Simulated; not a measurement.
# Bi2Yb4, a composed functional: a self-consistent calculation at fixed positions

Program: an electronic-structure code (development build), plane waves with its own PAW datasets. The cell is a known structure type with other elements put in, at an estimated volume. It was generated, and needn't be a real material.

## Input

Lengths are in Å, energies in eV and positions fractional. Keys for the starting density, mixing and convergence are left out.

```yaml
crystal:
  lattice:
    - [5.83157393, 0.0, 0.0]
    - [0.0, 5.83157393, 0.0]
    - [0.0, 0.0, 3.98507171]
  atoms:
    - { symbol: Bi, position: [0.0, 0.0, 0.0] }
    - { symbol: Bi, position: [0.5, 0.5, 0.5] }
    - { symbol: Yb, position: [0.3072, 0.3072, 0.0], spin: 0.7 }
    - { symbol: Yb, position: [0.1928, 0.8072, 0.5], spin: 0.7 }
    - { symbol: Yb, position: [0.6928, 0.6928, 0.0], spin: 0.7 }
    - { symbol: Yb, position: [0.8072, 0.1928, 0.5], spin: 0.7 }
  symmetry: { detect: false, time_reversal: true }
kpoints:
  mp_grid: { grid: [2, 2, 3], shift: [0, 0, 0] }
magnetization:
  spin_polarized: true
scf:
  occupations: { method: fermi_dirac, width: 0.0192 }
hamiltonian:
  pseudopotentials: { kind: paw }
  xc:
    exchange: hjs_pbesol
    correlation: pbesol
    exx: { coeff: 0.224, omega: 0.175 }
basis:
  ecutwfc: 420
```

## Result

- Free energy: -79363.4132 eV per cell, -13227.2355 eV per atom (its zero depends on the PAW datasets)
- Energy extrapolated to zero smearing: -79363.4131 eV per cell
- Valence electrons: 126
- k-points at the start of the run: 8
- Spin: collinear
- Total spin moment of the cell: about 2.0 μB

Electrons near each atom are the smooth valence density's integral over a sphere (radii in Å: Bi 1.40, Yb 1.40). The spheres may overlap, only waves up to 11 Å⁻¹ are summed, and the values aren't ionic charges. The spin moments are the program's own, from other spheres that don't overlap.

| Atom | Electrons | Spin moment, μB |
|---|---|---|
| Bi 1 | 13.89 | 0.00 |
| Bi 2 | 13.89 | 0.01 |
| Yb 3 | 22.69 | 0.07 |
| Yb 4 | 22.68 | 0.06 |
| Yb 5 | 22.69 | 0.07 |
| Yb 6 | 22.68 | 0.06 |

Long-wave Fourier components of the smooth valence density, as its integral over the cell times exp(-iG·r), in electrons:

| h k l | d, Å | Re | Im |
|---|---|---|---|
| 0 1 0 | 5.832 | -0.02 | 0.00 |
| 1 0 0 | 5.832 | -0.02 | 0.00 |
| 1 1 0 | 4.123 | 30.8 | 0.00 |
| 1 -1 0 | 4.123 | 30.7 | 0.00 |
| 0 0 1 | 3.985 | 0.07 | 0.00 |
| 0 1 1 | 3.290 | -6.96 | 0.00 |
| 0 1 -1 | 3.290 | -6.96 | 0.00 |
| 1 0 1 | 3.290 | -6.96 | 0.00 |
| 1 0 -1 | 3.290 | -6.96 | 0.00 |
| 0 2 0 | 2.916 | -33.6 | 0.00 |
| 2 0 0 | 2.916 | -33.6 | 0.00 |
| 1 1 1 | 2.866 | -56.4 | 0.00 |
| 1 1 -1 | 2.866 | -56.4 | 0.00 |
| 1 -1 1 | 2.866 | 56.4 | 0.00 |

This state isn't known to be the ground state.
